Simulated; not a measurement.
# VGe7O16, r2SCAN: a self-consistent calculation at fixed positions

Program: an electronic-structure code (development build), plane waves with its own PAW datasets. The cell is a crystal's, with a point defect. It was generated, and needn't be a real material.

## Input

Lengths are in Å, energies in eV and positions fractional. Keys for the starting density, mixing and convergence are left out.

```yaml
crystal:
  lattice:
    - [4.44954652, 4.44954652, 0.0]
    - [-4.44954652, 4.44954652, 0.0]
    - [0.0, 0.0, 5.8734014]
  atoms:
    - { symbol: V, position: [0.0, 0.0, 0.0], spin: 2.0 }
    - { symbol: Ge, position: [0.0, 0.0, 0.5] }
    - { symbol: Ge, position: [0.5, 0.5, 0.0] }
    - { symbol: Ge, position: [0.5, 0.5, 0.5] }
    - { symbol: Ge, position: [0.5, 0.0, 0.25] }
    - { symbol: Ge, position: [0.5, 0.0, 0.75] }
    - { symbol: Ge, position: [0.0, 0.5, 0.25] }
    - { symbol: Ge, position: [0.0, 0.5, 0.75] }
    - { symbol: O, position: [0.311254054, 0.0, 0.0] }
    - { symbol: O, position: [0.304, 0.0, 0.5] }
    - { symbol: O, position: [0.804, 0.5, 0.0] }
    - { symbol: O, position: [0.804, 0.5, 0.5] }
    - { symbol: O, position: [0.688745946, 0.0, 0.0] }
    - { symbol: O, position: [0.696, 0.0, 0.5] }
    - { symbol: O, position: [0.196, 0.5, 0.0] }
    - { symbol: O, position: [0.196, 0.5, 0.5] }
    - { symbol: O, position: [0.5, 0.696, 0.25] }
    - { symbol: O, position: [0.5, 0.696, 0.75] }
    - { symbol: O, position: [0.0, 0.200665611, 0.255951034] }
    - { symbol: O, position: [0.0, 0.200665611, 0.744048966] }
    - { symbol: O, position: [0.5, 0.304, 0.25] }
    - { symbol: O, position: [0.5, 0.304, 0.75] }
    - { symbol: O, position: [0.0, 0.799334389, 0.255951034] }
    - { symbol: O, position: [0.0, 0.799334389, 0.744048966] }
kpoints:
  mp_grid: { grid: [3, 3, 3], shift: [0.0, 0.0, 0.5] }
magnetization:
  spin_polarized: true
scf:
  occupations: { method: fermi_dirac, width: 0.0239 }
hamiltonian:
  pseudopotentials: { kind: paw }
  xc: r2scan
basis:
  ecutwfc: 500
total_charge: -1
```

## Result

- Free energy: -42127.5088 eV per cell, -1755.3129 eV per atom (its zero depends on the PAW datasets)
- Energy extrapolated to zero smearing: -42127.5082 eV per cell
- Valence electrons: 208
- k-points at the start of the run: 8
- Spin: collinear

Electrons near each atom are the smooth valence density's integral over a sphere (radii in Å: V 1.40, Ge 1.40, O 0.95). The spheres may overlap, only waves up to 11 Å⁻¹ are summed, and the values aren't ionic charges. The spin moments are the program's own, from other spheres that don't overlap.

| Atom | Electrons | Spin moment, μB |
|---|---|---|
| V 1 | 13.11 | 1.47 |
| Ge 2 | 14.22 | 0.01 |
| Ge 3 | 14.15 | 0.00 |
| Ge 4 | 14.15 | 0.00 |
| Ge 5 | 14.27 | 0.01 |
| Ge 6 | 14.27 | 0.01 |
| Ge 7 | 14.26 | 0.00 |
| Ge 8 | 14.26 | 0.00 |
| O 9 | 5.85 | -0.01 |
| O 10 | 5.84 | 0.01 |
| O 11 | 5.84 | 0.00 |
| O 12 | 5.84 | 0.00 |
| O 13 | 5.85 | -0.01 |
| O 14 | 5.84 | 0.01 |
| O 15 | 5.84 | 0.00 |
| O 16 | 5.84 | 0.00 |
| O 17 | 5.84 | 0.00 |
| O 18 | 5.84 | 0.00 |
| O 19 | 5.84 | 0.01 |
| O 20 | 5.84 | 0.01 |
| O 21 | 5.84 | 0.00 |
| O 22 | 5.84 | 0.00 |
| O 23 | 5.84 | 0.01 |
| O 24 | 5.84 | 0.01 |

Long-wave Fourier components of the smooth valence density, as its integral over the cell times exp(-iG·r), in electrons:

| h k l | d, Å | Re | Im |
|---|---|---|---|
| 0 1 0 | 6.293 | -1.54 | 0.00 |
| 1 0 0 | 6.293 | -1.32 | 0.00 |
| 0 0 1 | 5.873 | -1.83 | 0.00 |
| 1 1 0 | 4.449 | -2.06 | 0.00 |
| 1 -1 0 | 4.449 | -2.06 | 0.00 |
| 0 1 1 | 4.294 | -1.18 | 0.00 |
| 0 1 -1 | 4.294 | -1.18 | 0.00 |
| 1 0 1 | 4.294 | -2.32 | 0.00 |
| 1 0 -1 | 4.294 | -2.32 | 0.00 |
| 1 1 1 | 3.547 | -1.75 | 0.00 |
| 1 1 -1 | 3.547 | -1.75 | 0.00 |
| 1 -1 1 | 3.547 | -1.75 | 0.00 |
| 1 -1 -1 | 3.547 | -1.75 | 0.00 |
| 0 2 0 | 3.146 | 83.4 | 0.00 |

This state isn't known to be the ground state.
